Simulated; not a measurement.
# Pt2CuSc, revPBE: a self-consistent calculation at fixed positions

Program: an electronic-structure code (development build), plane waves with its own PAW datasets. The cell is a known structure type with other elements put in, at an estimated volume. It was generated, and needn't be a real material.

## Input

Lengths are in Å, energies in eV and positions fractional. Keys for the starting density, mixing and convergence are left out.

```yaml
crystal:
  lattice:
    - [1.778197, 3.079925, 0.0]
    - [-1.778197, 3.079925, 0.0]
    - [0.0, 0.0, 5.80904]
  atoms:
    - { symbol: Pt, position: [0.3333, 0.3334, 0.776] }
    - { symbol: Pt, position: [0.6667, 0.6666, 0.2542] }
    - { symbol: Cu, position: [0.3333, 0.3334, 0.4126] }
    - { symbol: Sc, position: [0.0, 0.0, 0.0] }
kpoints:
  mp_grid: { grid: [6, 6, 3], shift: [0.0, 0.0, 0.0] }
magnetization:
  spin_polarized: false
scf:
  occupations: { method: fermi_dirac, width: 0.0146 }
  lower_state_search: "off"
hamiltonian:
  pseudopotentials: { kind: paw }
  xc: revpbe
basis:
  ecutwfc: 420
```

## Result

- Free energy: -33831.3237 eV per cell, -8457.8309 eV per atom (its zero depends on the PAW datasets)
- Energy extrapolated to zero smearing: -33831.3236 eV per cell
- Valence electrons: 66
- k-points at the start of the run: 34
- Spin: not polarised

Electrons near each atom are the smooth valence density's integral over a sphere (radii in Å: Pt 1.40, Cu 1.40, Sc 1.40). The spheres may overlap, only waves up to 11 Å⁻¹ are summed, and the values aren't ionic charges.

| Atom | Electrons |
|---|---|
| Pt 1 | 17.40 |
| Pt 2 | 17.49 |
| Cu 3 | 19.75 |
| Sc 4 | 10.45 |

Long-wave Fourier components of the smooth valence density, as its integral over the cell times exp(-iG·r), in electrons:

| h k l | d, Å | Re | Im |
|---|---|---|---|
| 0 0 1 | 5.809 | -3.56 | -9.31 |
| 0 1 0 | 3.080 | -12.0 | -12.7 |
| 1 0 0 | 3.080 | -12.0 | -12.7 |
| 1 1 0 | 3.080 | -12.0 | 12.7 |
| 0 0 2 | 2.905 | -7.80 | 16.7 |
| 0 1 1 | 2.721 | 21.7 | 12.3 |
| 0 1 -1 | 2.721 | 0.34 | 4.94 |
| 1 0 1 | 2.721 | 21.7 | 12.3 |
| 1 0 -1 | 2.721 | 0.33 | 4.95 |
| 1 1 1 | 2.721 | 0.33 | -4.95 |
| 1 1 -1 | 2.721 | 21.7 | -12.3 |
| 0 1 2 | 2.113 | 19.4 | -11.6 |
| 0 1 -2 | 2.113 | -2.27 | 1.62 |
| 1 0 2 | 2.113 | 19.4 | -11.5 |

This state isn't known to be the ground state.
